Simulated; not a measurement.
# AsReBiIrLiCd2, r2SCAN: a self-consistent calculation at fixed positions

Program: an electronic-structure code (development build), plane waves with its own PAW datasets. The cell is a stack of two films. It was generated, and needn't be a real material.

## Input

Lengths are in Å, energies in eV and positions fractional. Keys for the starting density, mixing and convergence are left out.

```yaml
crystal:
  lattice:
    - [4.199896, -0.047912, -0.058759]
    - [-2.141441, 3.392932, -0.055964]
    - [-0.144125, -0.241715, 9.991829]
  atoms:
    - { symbol: As, position: [0.07328, 0.748507, 0.268892] }
    - { symbol: Re, position: [0.743241, 0.049705, 0.403377] }
    - { symbol: Bi, position: [0.393511, 0.376709, 0.064045] }
    - { symbol: Ir, position: [0.603484, 0.176213, 0.682469] }
    - { symbol: Li, position: [0.155372, 0.46952, 0.895994] }
    - { symbol: Cd, position: [0.888795, 0.843728, 0.778938] }
    - { symbol: Cd, position: [0.207912, 0.486031, 0.559843] }
kpoints:
  mp_grid: { grid: [5, 5, 2], shift: [0.5, 0.0, 0.0] }
magnetization:
  spin_polarized: false
scf:
  occupations: { method: cold, width: 0.0446 }
  lower_state_search: "off"
hamiltonian:
  pseudopotentials: { kind: paw }
  xc: r2scan
basis:
  ecutwfc: 500
```

## Result

- Free energy: -56838.8528 eV per cell, -8119.8361 eV per atom (its zero depends on the PAW datasets)
- Energy extrapolated to zero smearing: -56838.8527 eV per cell
- Valence electrons: 105
- k-points at the start of the run: 26
- Spin: not polarised

Electrons near each atom are the smooth valence density's integral over a sphere (radii in Å: As 1.40, Re 1.40, Bi 1.40, Ir 1.40, Li 1.40, Cd 1.40). The spheres may overlap, only waves up to 11 Å⁻¹ are summed, and the values aren't ionic charges.

| Atom | Electrons |
|---|---|
| As 1 | 14.00 |
| Re 2 | 13.54 |
| Bi 3 | 12.82 |
| Ir 4 | 16.26 |
| Li 5 | 3.56 |
| Cd 6 | 19.20 |
| Cd 7 | 19.33 |

Long-wave Fourier components of the smooth valence density, as its integral over the cell times exp(-iG·r), in electrons:

| h k l | d, Å | Re | Im |
|---|---|---|---|
| 0 0 1 | 9.979 | -19.2 | 14.6 |
| 0 0 2 | 4.990 | -12.3 | -7.87 |
| 1 -1 0 | 3.602 | 1.28 | 5.50 |
| 1 0 0 | 3.523 | 9.48 | -0.48 |
| 1 -1 1 | 3.390 | 16.8 | -11.0 |
| 1 -1 -1 | 3.386 | 22.6 | -23.7 |
| 1 0 -1 | 3.376 | 6.65 | 0.27 |
| 0 1 0 | 3.365 | -0.98 | 2.12 |
| 0 0 3 | 3.326 | 5.26 | -7.70 |
| 1 0 1 | 3.270 | -14.8 | -2.95 |
| 0 1 -1 | 3.238 | -5.94 | -1.01 |
| 0 1 1 | 3.142 | 3.04 | 5.79 |
| 1 0 -2 | 2.949 | 1.29 | -32.2 |
| 1 -1 2 | 2.923 | 0.58 | 29.8 |

This state isn't known to be the ground state.
